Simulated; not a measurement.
# La2Br4, Hartree-Fock: a self-consistent calculation at fixed positions

Program: an electronic-structure code (development build), plane waves with its own PAW datasets. The cell is strained, with displaced atoms. It was generated, and needn't be a real material.

## Input

Lengths are in Å, energies in eV and positions fractional. Keys for the starting density, mixing and convergence are left out.

```yaml
crystal:
  lattice:
    - [2.053382, 3.676557, -0.020055]
    - [-1.966834, 3.626588, -0.037275]
    - [0.058396, -0.112249, 13.511548]
  atoms:
    - { symbol: La, position: [0.912572, 0.913284, 0.219146] }
    - { symbol: La, position: [0.953597, 0.979479, 0.73097] }
    - { symbol: Br, position: [0.44534, 0.249191, 0.383956] }
    - { symbol: Br, position: [0.663449, 0.617332, 0.89969] }
    - { symbol: Br, position: [0.335006, 0.282014, 0.09713] }
    - { symbol: Br, position: [0.771819, 0.531206, 0.602205] }
kpoints:
  mp_grid: { grid: [3, 3, 1], shift: [0, 0, 0] }
magnetization:
  spin_polarized: false
scf:
  occupations: { method: fermi_dirac }
hamiltonian:
  pseudopotentials: { kind: paw }
  xc: hf
basis:
  ecutwfc: 420
```

## Result

The hybrid ran on the mesh above. Its free energy and density were then corrected to a 5×5×2 mesh, by adding the change that a PBE run showed between the two meshes.

- Free energy: -23343.7337 eV per cell, -3890.6223 eV per atom (its zero depends on the PAW datasets)
- Valence electrons: 50
- k-points at the start of the run: 5
- Spin: not polarised

Electrons near each atom are the smooth valence density's integral over a sphere (radii in Å: La 1.40, Br 1.40). The spheres may overlap, only waves up to 11 Å⁻¹ are summed, and the values aren't ionic charges.

| Atom | Electrons |
|---|---|
| La 1 | 8.11 |
| La 2 | 8.06 |
| Br 3 | 6.18 |
| Br 4 | 6.16 |
| Br 5 | 6.34 |
| Br 6 | 6.30 |

Long-wave Fourier components of the smooth valence density, as its integral over the cell times exp(-iG·r), in electrons:

| h k l | d, Å | Re | Im |
|---|---|---|---|
| 0 0 1 | 13.510 | 1.29 | -0.17 |
| 0 0 2 | 6.755 | -9.93 | -4.76 |
| 0 0 3 | 4.503 | 0.42 | -0.10 |
| 1 1 0 | 3.650 | 0.78 | 5.46 |
| 1 0 0 | 3.558 | 1.97 | 6.56 |
| 1 1 -1 | 3.539 | -11.4 | -3.67 |
| 1 1 1 | 3.510 | 9.29 | 3.43 |
| 0 1 0 | 3.485 | 1.82 | -1.07 |
| 1 0 -1 | 3.441 | 4.71 | -4.69 |
| 1 0 1 | 3.440 | -6.00 | 1.36 |
| 0 1 -1 | 3.388 | 4.59 | 4.12 |
| 0 0 4 | 3.377 | -4.48 | 4.43 |
| 0 1 1 | 3.362 | -4.04 | -0.93 |
| 1 1 -2 | 3.234 | -8.16 | -6.11 |

This state isn't known to be the ground state.
